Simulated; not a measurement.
# WHg2Cl6, r2SCAN: a self-consistent calculation at fixed positions

Program: an electronic-structure code (development build), plane waves with its own PAW datasets. The cell is a known structure type with other elements put in, at an estimated volume. It was generated, and needn't be a real material.

## Input

Lengths are in Å, energies in eV and positions fractional. Keys for the starting density, mixing and convergence are left out.

```yaml
crystal:
  lattice:
    - [0.0, 4.884236, 4.884236]
    - [4.884236, 0.0, 4.884236]
    - [4.884236, 4.884236, 0.0]
  atoms:
    - { symbol: W, position: [0.0, 0.0, 0.0] }
    - { symbol: Hg, position: [0.25, 0.25, 0.25] }
    - { symbol: Hg, position: [0.75, 0.75, 0.75] }
    - { symbol: Cl, position: [0.2312, 0.7688, 0.7688] }
    - { symbol: Cl, position: [0.7688, 0.2312, 0.7688] }
    - { symbol: Cl, position: [0.7688, 0.2312, 0.2312] }
    - { symbol: Cl, position: [0.2312, 0.7688, 0.2312] }
    - { symbol: Cl, position: [0.7688, 0.7688, 0.2312] }
    - { symbol: Cl, position: [0.2312, 0.2312, 0.7688] }
kpoints:
  mp_grid: { grid: [3, 3, 3], shift: [0.0, 0.0, 0.0] }
magnetization:
  spin_polarized: false
scf:
  occupations: { method: cold, width: 0.1091 }
  lower_state_search: "off"
hamiltonian:
  pseudopotentials: { kind: paw }
  xc: r2scan
basis:
  ecutwfc: 500
```

## Result

- Free energy: -44561.0419 eV per cell, -4951.2269 eV per atom (its zero depends on the PAW datasets)
- Energy extrapolated to zero smearing: -44561.0419 eV per cell
- Valence electrons: 96
- k-points at the start of the run: 4
- Spin: not polarised

Electrons near each atom are the smooth valence density's integral over a sphere (radii in Å: W 1.40, Hg 1.40, Cl 1.28). The spheres may overlap, only waves up to 11 Å⁻¹ are summed, and the values aren't ionic charges.

| Atom | Electrons |
|---|---|
| W 1 | 12.77 |
| Hg 2 | 18.47 |
| Hg 3 | 18.47 |
| Cl 4 | 6.29 |
| Cl 5 | 6.29 |
| Cl 6 | 6.29 |
| Cl 7 | 6.29 |
| Cl 8 | 6.29 |
| Cl 9 | 6.29 |

Long-wave Fourier components of the smooth valence density, as its integral over the cell times exp(-iG·r), in electrons:

| h k l | d, Å | Re | Im |
|---|---|---|---|
| 0 0 1 | 5.640 | 15.3 | 0.00 |
| 0 1 0 | 5.640 | 15.3 | 0.00 |
| 1 0 0 | 5.640 | 15.3 | 0.00 |
| 1 1 1 | 5.640 | 15.3 | 0.00 |
| 0 1 1 | 4.884 | -11.6 | 0.00 |
| 1 0 1 | 4.884 | -11.6 | 0.00 |
| 1 1 0 | 4.884 | -11.6 | 0.00 |
| 0 1 -1 | 3.454 | 28.3 | 0.00 |
| 1 0 -1 | 3.454 | 28.3 | 0.00 |
| 1 1 2 | 3.454 | 28.3 | 0.00 |
| 1 2 1 | 3.454 | 28.3 | 0.00 |
| 1 -1 0 | 3.454 | 28.3 | 0.00 |
| 2 1 1 | 3.454 | 28.3 | 0.00 |
| 0 1 2 | 2.945 | 6.24 | 0.00 |

This state isn't known to be the ground state.
